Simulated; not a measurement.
# Bi4Pb2NbS9, r2SCAN: a self-consistent calculation at fixed positions

Program: an electronic-structure code (development build), plane waves with its own PAW datasets. The cell is a known structure type with other elements put in, at an estimated volume. It was generated, and needn't be a real material.

## Input

Lengths are in Å, energies in eV and positions fractional. Keys for the starting density, mixing and convergence are left out.

```yaml
crystal:
  lattice:
    - [0.0, 4.01065, 0.0]
    - [6.577427, -2.005325, 0.0]
    - [2.596854, 0.0, -14.925449]
  atoms:
    - { symbol: Bi, position: [0.74841, 0.49682, 0.87418] }
    - { symbol: Bi, position: [0.25159, 0.50318, 0.12582] }
    - { symbol: Bi, position: [0.34673, 0.69346, 0.56472] }
    - { symbol: Bi, position: [0.65327, 0.30654, 0.43528] }
    - { symbol: Pb, position: [0.04613, 0.09226, 0.68288] }
    - { symbol: Pb, position: [0.95387, 0.90774, 0.31712] }
    - { symbol: Nb, position: [0.0, 0.0, 0.0] }
    - { symbol: S, position: [0.6358, 0.2716, 0.0361] }
    - { symbol: S, position: [0.3642, 0.7284, 0.9639] }
    - { symbol: S, position: [0.1138, 0.2276, 0.844] }
    - { symbol: S, position: [0.8862, 0.7724, 0.156] }
    - { symbol: S, position: [0.0, 0.0, 0.5] }
    - { symbol: S, position: [0.7064, 0.4128, 0.6146] }
    - { symbol: S, position: [0.2936, 0.5872, 0.3854] }
    - { symbol: S, position: [0.4085, 0.817, 0.7266] }
    - { symbol: S, position: [0.5915, 0.183, 0.2734] }
kpoints:
  mp_grid: { grid: [5, 3, 2], shift: [0.5, 0.0, 0.0] }
magnetization:
  spin_polarized: false
scf:
  occupations: { method: fermi_dirac }
  lower_state_search: "off"
hamiltonian:
  pseudopotentials: { kind: paw }
  xc: r2scan
total_charge: -1
basis:
  ecutwfc: 500
```

## Result

- Free energy: -86198.5905 eV per cell, -5387.4119 eV per atom (its zero depends on the PAW datasets)
- Energy extrapolated to zero smearing: -86198.4415 eV per cell
- Valence electrons: 156
- k-points at the start of the run: 16
- Spin: not polarised

Electrons near each atom are the smooth valence density's integral over a sphere (radii in Å: Bi 1.40, Pb 1.40, Nb 1.40, S 1.32). The spheres may overlap, only waves up to 11 Å⁻¹ are summed, and the values aren't ionic charges.

| Atom | Electrons |
|---|---|
| Bi 1 | 12.66 |
| Bi 2 | 12.66 |
| Bi 3 | 12.71 |
| Bi 4 | 12.71 |
| Pb 5 | 12.00 |
| Pb 6 | 12.00 |
| Nb 7 | 11.09 |
| S 8 | 5.33 |
| S 9 | 5.33 |
| S 10 | 5.37 |
| S 11 | 5.37 |
| S 12 | 5.35 |
| S 13 | 5.34 |
| S 14 | 5.34 |
| S 15 | 5.33 |
| S 16 | 5.33 |

Long-wave Fourier components of the smooth valence density, as its integral over the cell times exp(-iG·r), in electrons:

| h k l | d, Å | Re | Im |
|---|---|---|---|
| 0 0 1 | 14.925 | -3.21 | 0.00 |
| 0 0 2 | 7.463 | 14.8 | 0.00 |
| 0 1 0 | 6.480 | -2.56 | 0.00 |
| 0 1 1 | 6.355 | -3.30 | 0.00 |
| 0 1 -1 | 5.604 | -9.22 | 0.00 |
| 0 1 2 | 5.370 | 0.49 | 0.00 |
| 0 0 3 | 4.975 | 8.72 | 0.00 |
| 0 1 -2 | 4.524 | -17.1 | 0.00 |
| 0 1 3 | 4.320 | 19.5 | 0.00 |
| 1 0 0 | 3.831 | 11.0 | 0.00 |
| 1 -1 0 | 3.831 | 11.0 | 0.00 |
| 1 0 1 | 3.757 | 10.2 | 0.00 |
| 1 -1 -1 | 3.757 | 10.2 | 0.00 |
| 0 0 4 | 3.731 | -12.0 | 0.00 |

This state isn't known to be the ground state.
